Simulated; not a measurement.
# Pt4Gd2, PBE: a self-consistent calculation at fixed positions

Program: an electronic-structure code (development build), plane waves with its own PAW datasets. The cell matches entry 1522996 of the Crystallography Open Database, at 0.982 times its volume per atom.

## Input

Lengths are in Å, energies in eV and positions fractional. Keys for the starting density, mixing and convergence are left out.

```yaml
crystal:
  lattice:
    - [0.0, 3.79418275, 3.79418275]
    - [3.79418275, 0.0, 3.79418275]
    - [3.79418275, 3.79418275, 0.0]
  atoms:
    - { symbol: Pt, position: [0.625, 0.625, 0.625] }
    - { symbol: Pt, position: [0.125, 0.625, 0.625] }
    - { symbol: Pt, position: [0.625, 0.625, 0.125] }
    - { symbol: Pt, position: [0.625, 0.125, 0.625] }
    - { symbol: Gd, position: [0.0, 0.0, 0.0], spin: 7.0 }
    - { symbol: Gd, position: [0.25, 0.25, 0.25], spin: 7.0 }
kpoints:
  mp_grid: { grid: [4, 4, 4], shift: [0.0, 0.0, 0.0] }
magnetization:
  spin_polarized: true
scf:
  occupations: { method: fermi_dirac }
hamiltonian:
  pseudopotentials: { kind: paw }
  xc: pbe
basis:
  ecutwfc: 420
```

## Result

- Free energy: -68762.9877 eV per cell, -11460.4979 eV per atom (its zero depends on the PAW datasets)
- Energy extrapolated to zero smearing: -68762.9253 eV per cell
- Valence electrons: 108
- k-points at the start of the run: 8
- Spin: collinear
- Total spin moment of the cell: about 14.1 μB

Electrons near each atom are the smooth valence density's integral over a sphere (radii in Å: Pt 1.40, Gd 1.40). The spheres may overlap, only waves up to 11 Å⁻¹ are summed, and the values aren't ionic charges. The spin moments are the program's own, from other spheres that don't overlap.

| Atom | Electrons | Spin moment, μB |
|---|---|---|
| Pt 1 | 17.19 | -0.01 |
| Pt 2 | 17.19 | -0.01 |
| Pt 3 | 17.19 | -0.01 |
| Pt 4 | 17.19 | -0.01 |
| Gd 5 | 15.80 | 6.95 |
| Gd 6 | 15.80 | 6.95 |

Long-wave Fourier components of the smooth valence density, as its integral over the cell times exp(-iG·r), in electrons:

| h k l | d, Å | Re | Im |
|---|---|---|---|
| 0 1 0 | 4.381 | -6.44 | 6.44 |
| 1 0 0 | 4.381 | -6.44 | 6.44 |
| 0 0 1 | 4.381 | -6.44 | 6.44 |
| 1 1 1 | 4.381 | -6.44 | -6.44 |
| 1 -1 0 | 2.683 | 18.6 | 0.00 |
| 0 1 -1 | 2.683 | 18.6 | 0.00 |
| 1 0 -1 | 2.683 | 18.6 | 0.00 |
| 1 2 1 | 2.683 | 18.6 | 0.00 |
| 2 1 1 | 2.683 | 18.6 | 0.00 |
| 1 1 2 | 2.683 | 18.6 | 0.00 |
| 0 2 1 | 2.288 | 19.0 | 19.0 |
| 1 2 0 | 2.288 | 19.0 | 19.0 |
| 1 -1 1 | 2.288 | 19.0 | -19.0 |
| 1 -1 -1 | 2.288 | 19.0 | 19.0 |

This state isn't known to be the ground state.
